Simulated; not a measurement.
# Ag2V4Te8, PBE: a self-consistent calculation at fixed positions

Program: an electronic-structure code (development build), plane waves with its own PAW datasets. The cell is a known structure type with other elements put in, then strained and with its atoms displaced. It was generated, and needn't be a real material.

## Input

Lengths are in Å, energies in eV and positions fractional. Keys for the starting density, mixing and convergence are left out.

```yaml
crystal:
  lattice:
    - [-0.134618, 5.603953, 5.537593]
    - [5.488543, -0.181266, 5.584241]
    - [5.579351, 5.741409, -0.272074]
  atoms:
    - { symbol: Ag, position: [0.126488, 0.131663, 0.11013] }
    - { symbol: Ag, position: [0.864581, 0.895162, 0.872019] }
    - { symbol: V, position: [0.497104, 0.502747, 0.489108] }
    - { symbol: V, position: [0.011563, 0.50307, 0.478748] }
    - { symbol: V, position: [0.500126, 0.494979, 0.999986] }
    - { symbol: V, position: [0.498402, 0.001237, 0.501604] }
    - { symbol: Te, position: [0.269987, 0.260061, 0.24129] }
    - { symbol: Te, position: [0.299172, 0.740385, 0.729187] }
    - { symbol: Te, position: [0.239456, 0.270384, 0.728698] }
    - { symbol: Te, position: [0.757735, 0.256811, 0.726335] }
    - { symbol: Te, position: [0.716336, 0.28206, 0.261584] }
    - { symbol: Te, position: [0.739799, 0.71883, 0.731078] }
    - { symbol: Te, position: [0.252709, 0.690682, 0.269729] }
    - { symbol: Te, position: [0.763907, 0.734975, 0.270243] }
kpoints:
  mp_grid: { grid: [3, 3, 3], shift: [0.5, 0.0, 0.5] }
magnetization:
  spin_polarized: false
scf:
  occupations: { method: fermi_dirac }
  lower_state_search: "off"
hamiltonian:
  pseudopotentials: { kind: paw }
  xc: pbe
basis:
  ecutwfc: 420
```

## Result

- Free energy: -82670.7941 eV per cell, -5905.0567 eV per atom (its zero depends on the PAW datasets)
- Energy extrapolated to zero smearing: -82670.4388 eV per cell
- Valence electrons: 218
- k-points at the start of the run: 14
- Spin: not polarised

Electrons near each atom are the smooth valence density's integral over a sphere (radii in Å: Ag 1.40, V 1.40, Te 1.40). The spheres may overlap, only waves up to 11 Å⁻¹ are summed, and the values aren't ionic charges.

| Atom | Electrons |
|---|---|
| Ag 1 | 18.20 |
| Ag 2 | 18.22 |
| V 3 | 12.12 |
| V 4 | 12.27 |
| V 5 | 12.10 |
| V 6 | 11.98 |
| Te 7 | 14.24 |
| Te 8 | 14.20 |
| Te 9 | 14.19 |
| Te 10 | 14.23 |
| Te 11 | 14.23 |
| Te 12 | 14.21 |
| Te 13 | 14.30 |
| Te 14 | 14.19 |

Long-wave Fourier components of the smooth valence density, as its integral over the cell times exp(-iG·r), in electrons:

| h k l | d, Å | Re | Im |
|---|---|---|---|
| 0 0 1 | 6.755 | -9.16 | -1.01 |
| 0 1 0 | 6.610 | -14.0 | -3.08 |
| 1 0 0 | 6.547 | -7.06 | -0.09 |
| 1 1 1 | 6.339 | 12.7 | 1.05 |
| 1 0 1 | 5.756 | -0.52 | -1.38 |
| 1 1 0 | 5.687 | -0.40 | 1.44 |
| 0 1 1 | 5.598 | 3.51 | 3.02 |
| 0 1 -1 | 4.163 | 31.9 | -12.8 |
| 1 0 -1 | 4.072 | 31.1 | -0.82 |
| 1 -1 0 | 4.032 | 31.6 | 5.65 |
| 1 1 2 | 3.994 | -31.1 | 0.42 |
| 2 1 1 | 3.937 | -31.5 | -3.40 |
| 1 2 1 | 3.912 | -32.8 | 17.2 |
| 1 1 -1 | 3.518 | 24.3 | -3.27 |

This state isn't known to be the ground state.
